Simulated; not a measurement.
# PSi, PBE: a self-consistent calculation at fixed positions

Program: an electronic-structure code (development build), plane waves with its own PAW datasets. The cell is a known structure type with other elements put in, at an estimated volume. It was generated, and needn't be a real material.

## Input

Lengths are in Å, energies in eV and positions fractional. Keys for the starting density, mixing and convergence are left out.

```yaml
crystal:
  lattice:
    - [0.0, 2.535843, 2.535843]
    - [2.535843, 0.0, 2.535843]
    - [2.535843, 2.535843, 0.0]
  atoms:
    - { symbol: P, position: [0.25, 0.25, 0.25] }
    - { symbol: Si, position: [0.0, 0.0, 0.0] }
kpoints:
  mp_grid: { grid: [6, 6, 6], shift: [0.0, 0.0, 0.0] }
magnetization:
  spin_polarized: false
scf:
  occupations: { method: fermi_dirac, width: 0.0101 }
  lower_state_search: "off"
hamiltonian:
  pseudopotentials: { kind: paw }
  xc: pbe
basis:
  ecutwfc: 420
```

## Result

- Free energy: -1390.9060 eV per cell, -695.4530 eV per atom (its zero depends on the PAW datasets)
- Energy extrapolated to zero smearing: -1390.9052 eV per cell
- Valence electrons: 9
- k-points at the start of the run: 16
- Spin: not polarised

Electrons near each atom are the smooth valence density's integral over a sphere (radii in Å: P 1.39, Si 1.40). The spheres may overlap, only waves up to 11 Å⁻¹ are summed, and the values aren't ionic charges.

| Atom | Electrons |
|---|---|
| P 1 | 5.14 |
| Si 2 | 3.99 |

Long-wave Fourier components of the smooth valence density, as the integral over the cell of the density times exp(-iG·r), in electrons:

| h k l | d, Å | Re | Im |
|---|---|---|---|
| 0 1 0 | 2.928 | 0.99 | -1.70 |
| 1 0 0 | 2.928 | 0.99 | -1.70 |
| 1 1 1 | 2.928 | 0.99 | 1.70 |
| 0 0 1 | 2.928 | 0.99 | -1.70 |
| 0 1 1 | 2.536 | -0.57 | 0.00 |
| 1 0 1 | 2.536 | -0.57 | 0.00 |
| 1 1 0 | 2.536 | -0.57 | 0.00 |
| 1 2 1 | 1.793 | -0.02 | 0.00 |
| 1 -1 0 | 1.793 | -0.02 | 0.00 |
| 2 1 1 | 1.793 | -0.02 | 0.00 |
| 0 1 -1 | 1.793 | -0.02 | 0.00 |
| 1 0 -1 | 1.793 | -0.02 | 0.00 |
| 1 1 2 | 1.793 | -0.02 | 0.00 |
| 0 2 1 | 1.529 | -0.25 | -0.24 |

This state isn't known to be the ground state.
